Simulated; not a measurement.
# Mn4Bi4, PBE +U: a self-consistent calculation at fixed positions

Program: an electronic-structure code (development build), plane waves with its own PAW datasets. The cell is a slab in vacuum. It was generated, and needn't be a real material.

## Input

Lengths are in Å, energies in eV and positions fractional. Keys for the starting density, mixing and convergence are left out.

```yaml
crystal:
  lattice:
    - [4.282729, 0.0, 0.0]
    - [0.113759, -5.920651, 0.0]
    - [0.0, 0.0, 18.956137]
  atoms:
    - { symbol: Mn, position: [0.231244, 0.007245, 0.097597], spin: 4.5 }
    - { symbol: Mn, position: [0.7322, 0.993694, 0.284767], spin: -4.5 }
    - { symbol: Mn, position: [0.202609, 0.531763, 0.09147], spin: -4.5 }
    - { symbol: Mn, position: [0.693077, 0.482866, 0.289964], spin: 4.5 }
    - { symbol: Bi, position: [0.76485, 0.254847, 0.034307] }
    - { symbol: Bi, position: [0.232572, 0.246528, 0.219058] }
    - { symbol: Bi, position: [0.742117, 0.762041, 0.151207] }
    - { symbol: Bi, position: [0.190594, 0.749976, 0.357221] }
kpoints:
  mp_grid: { grid: [4, 3, 1], shift: [0.0, 0.0, 0.0] }
magnetization:
  spin_polarized: true
scf:
  occupations: { method: fermi_dirac, width: 0.0202 }
hamiltonian:
  pseudopotentials: { kind: paw }
  xc: pbe
  hubbard:
    sites: [{ species: Mn, l: d, u_eff: 3.09 }]
    projectors: all-electron-ortho-atomic
basis:
  ecutwfc: 420
```

## Result

- Free energy: -65173.0166 eV per cell, -8146.6271 eV per atom (its zero depends on the PAW datasets)
- Energy extrapolated to zero smearing: -65173.0158 eV per cell
- Valence electrons: 120
- k-points at the start of the run: 7
- Spin: collinear
- Total spin moment of the cell: about -16.1 μB

Electrons near each atom are the smooth valence density's integral over a sphere (radii in Å: Mn 1.40, Bi 1.40). The spheres may overlap, only waves up to 11 Å⁻¹ are summed, and the values aren't ionic charges. The spin moments are the program's own, from other spheres that don't overlap.

| Atom | Electrons | Spin moment, μB |
|---|---|---|
| Mn 1 | 14.15 | -4.06 |
| Mn 2 | 13.97 | -4.24 |
| Mn 3 | 14.07 | -4.09 |
| Mn 4 | 13.91 | -4.29 |
| Bi 5 | 12.92 | 0.19 |
| Bi 6 | 12.99 | 0.14 |
| Bi 7 | 13.02 | 0.12 |
| Bi 8 | 12.87 | 0.20 |

Long-wave Fourier components of the smooth valence density, as its integral over the cell times exp(-iG·r), in electrons:

| h k l | d, Å | Re | Im |
|---|---|---|---|
| 0 0 1 | 18.956 | 34.3 | -86.4 |
| 0 0 2 | 9.478 | -22.6 | -24.3 |
| 0 0 3 | 6.319 | 14.2 | -12.0 |
| 0 1 0 | 5.921 | 1.17 | 1.11 |
| 0 1 1 | 5.651 | 5.69 | -14.7 |
| 0 1 -1 | 5.651 | -4.57 | -11.3 |
| 0 1 2 | 5.021 | -9.61 | -6.73 |
| 0 1 -2 | 5.021 | 5.41 | -2.55 |
| 0 0 4 | 4.739 | -7.02 | -36.4 |
| 0 1 3 | 4.320 | 9.14 | -2.98 |
| 0 1 -3 | 4.320 | -16.0 | -5.07 |
| 1 0 0 | 4.282 | 4.95 | 0.44 |
| 1 0 1 | 4.177 | 6.25 | -5.70 |
| 1 0 -1 | 4.177 | 1.69 | -3.14 |

This state isn't known to be the ground state.
